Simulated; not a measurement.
# Al4Se6, r2SCAN: a self-consistent calculation at fixed positions

Program: an electronic-structure code (development build), plane waves with its own PAW datasets. The cell is a crystal's, with a point defect. It was generated, and needn't be a real material.

## Input

Lengths are in Å, energies in eV and positions fractional. Keys for the starting density, mixing and convergence are left out.

```yaml
crystal:
  lattice:
    - [0.05179, 6.855943, -0.155656]
    - [5.695784, -3.38303, 0.275267]
    - [3.49251, 0.174064, -6.201147]
  atoms:
    - { symbol: Al, position: [0.73243, 0.304795, 0.022682] }
    - { symbol: Se, position: [0.584014, 0.323807, 0.524672] }
    - { symbol: Se, position: [0.099857, 0.974083, 0.992933] }
    - { symbol: Se, position: [0.916319, 0.007448, 0.476626] }
    - { symbol: Se, position: [0.408522, 0.707255, 0.013402] }
    - { symbol: Se, position: [0.283875, 0.690626, 0.484989] }
    - { symbol: Se, position: [0.458241, 0.099793, 0.869194] }
    - { symbol: Al, position: [0.65339, 0.079246, 0.403819] }
    - { symbol: Al, position: [0.092665, 0.394275, 0.861774] }
    - { symbol: Al, position: [0.31608, 0.435575, 0.381788] }
kpoints:
  mp_grid: { grid: [3, 4, 3], shift: [0.0, 0.5, 0.5] }
magnetization:
  spin_polarized: false
scf:
  occupations: { method: fermi_dirac, width: 0.0136 }
  lower_state_search: "off"
hamiltonian:
  pseudopotentials: { kind: paw }
  xc: r2scan
basis:
  ecutwfc: 500
```

## Result

- Free energy: -35029.3801 eV per cell, -3502.9380 eV per atom (its zero depends on the PAW datasets)
- Energy extrapolated to zero smearing: -35029.3797 eV per cell
- Valence electrons: 108
- k-points at the start of the run: 18
- Spin: not polarised

Electrons near each atom are the smooth valence density's integral over a sphere (radii in Å: Al 1.40, Se 1.40). The spheres may overlap, only waves up to 11 Å⁻¹ are summed, and the values aren't ionic charges.

| Atom | Electrons |
|---|---|
| Al 1 | 2.26 |
| Se 2 | 15.41 |
| Se 3 | 15.15 |
| Se 4 | 15.19 |
| Se 5 | 15.27 |
| Se 6 | 15.36 |
| Se 7 | 15.75 |
| Al 8 | 2.68 |
| Al 9 | 2.05 |
| Al 10 | 2.36 |

Long-wave Fourier components of the smooth valence density, as the integral over the cell of the density times exp(-iG·r), in electrons:

| h k l | d, Å | Re | Im |
|---|---|---|---|
| 0 0 1 | 6.313 | -4.27 | 7.30 |
| 1 -1 0 | 5.703 | -6.45 | -3.01 |
| 1 0 0 | 5.658 | -17.2 | -18.4 |
| 0 1 1 | 5.336 | 23.0 | 14.8 |
| 0 1 0 | 5.082 | 21.8 | 3.49 |
| 1 0 1 | 5.011 | -3.09 | -26.6 |
| 1 -1 -1 | 4.787 | -13.7 | -0.04 |
| 1 -1 1 | 3.834 | 11.3 | -11.0 |
| 1 0 -1 | 3.706 | -5.95 | -6.65 |
| 0 1 2 | 3.499 | 14.2 | 28.0 |
| 2 -1 0 | 3.425 | 36.8 | 18.6 |
| 1 1 1 | 3.351 | -21.8 | -34.9 |
| 1 -2 -1 | 3.299 | -20.1 | -34.2 |
| 0 1 -1 | 3.288 | 3.87 | 2.64 |

This state isn't known to be the ground state.
